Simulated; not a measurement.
# Ge2Ba2, r2SCAN with spin-orbit coupling: a self-consistent calculation at fixed positions

Program: an electronic-structure code (development build), plane waves with its own PAW datasets. The cell is a known structure type with other elements put in, at an estimated volume. It was generated, and needn't be a real material.

## Input

Lengths are in Å, energies in eV and positions fractional. Keys for the starting density, mixing and convergence are left out.

```yaml
crystal:
  lattice:
    - [5.130056, 0.0, 0.0]
    - [2.565028, -6.030956, 0.0]
    - [0.0, 0.0, -4.492422]
  atoms:
    - { symbol: Ge, position: [0.425, 0.15, 0.75] }
    - { symbol: Ge, position: [0.575, 0.85, 0.25] }
    - { symbol: Ba, position: [0.132, 0.736, 0.75] }
    - { symbol: Ba, position: [0.868, 0.264, 0.25] }
kpoints:
  mp_grid: { grid: [4, 3, 4], shift: [0.0, 0.0, 0.0] }
magnetization:
  noncollinear: true
  spin_orbit: true
scf:
  occupations: { method: fermi_dirac }
hamiltonian:
  pseudopotentials: { kind: paw_fr }
  xc: r2scan
basis:
  ecutwfc: 500
```

## Result

- Free energy: -20505.1491 eV per cell, -5126.2873 eV per atom (its zero depends on the PAW datasets)
- Energy extrapolated to zero smearing: -20505.1379 eV per cell
- Valence electrons: 48
- k-points at the start of the run: 21
- Spin: spinor wavefunctions, with every site's spin moment under 0.01 μB

Electrons near each atom are the smooth valence density's integral over a sphere (radii in Å: Ge 1.40, Ba 1.40). The spheres may overlap, only waves up to 11 Å⁻¹ are summed, and the values aren't ionic charges.

| Atom | Electrons |
|---|---|
| Ge 1 | 12.76 |
| Ge 2 | 12.76 |
| Ba 3 | 7.33 |
| Ba 4 | 7.33 |

Long-wave Fourier components of the smooth valence density, as its integral over the cell times exp(-iG·r), in electrons:

| h k l | d, Å | Re | Im |
|---|---|---|---|
| 0 1 0 | 6.031 | 13.7 | 0.00 |
| 1 0 0 | 4.721 | -12.9 | 0.00 |
| 1 1 0 | 4.721 | -12.9 | 0.00 |
| 0 1 1 | 3.603 | 8.50 | 0.00 |
| 0 1 -1 | 3.603 | -8.50 | 0.00 |
| 1 0 1 | 3.254 | 15.1 | 0.00 |
| 1 0 -1 | 3.254 | -15.1 | 0.00 |
| 1 1 1 | 3.254 | -15.1 | 0.00 |
| 1 1 -1 | 3.254 | 15.1 | 0.00 |
| 1 2 0 | 3.164 | -9.05 | 0.00 |
| 1 -1 0 | 3.164 | -9.05 | 0.00 |
| 0 2 0 | 3.015 | -13.1 | 0.00 |
| 1 2 1 | 2.587 | -20.3 | 0.00 |
| 1 2 -1 | 2.587 | 20.3 | 0.00 |

This state isn't known to be the ground state.
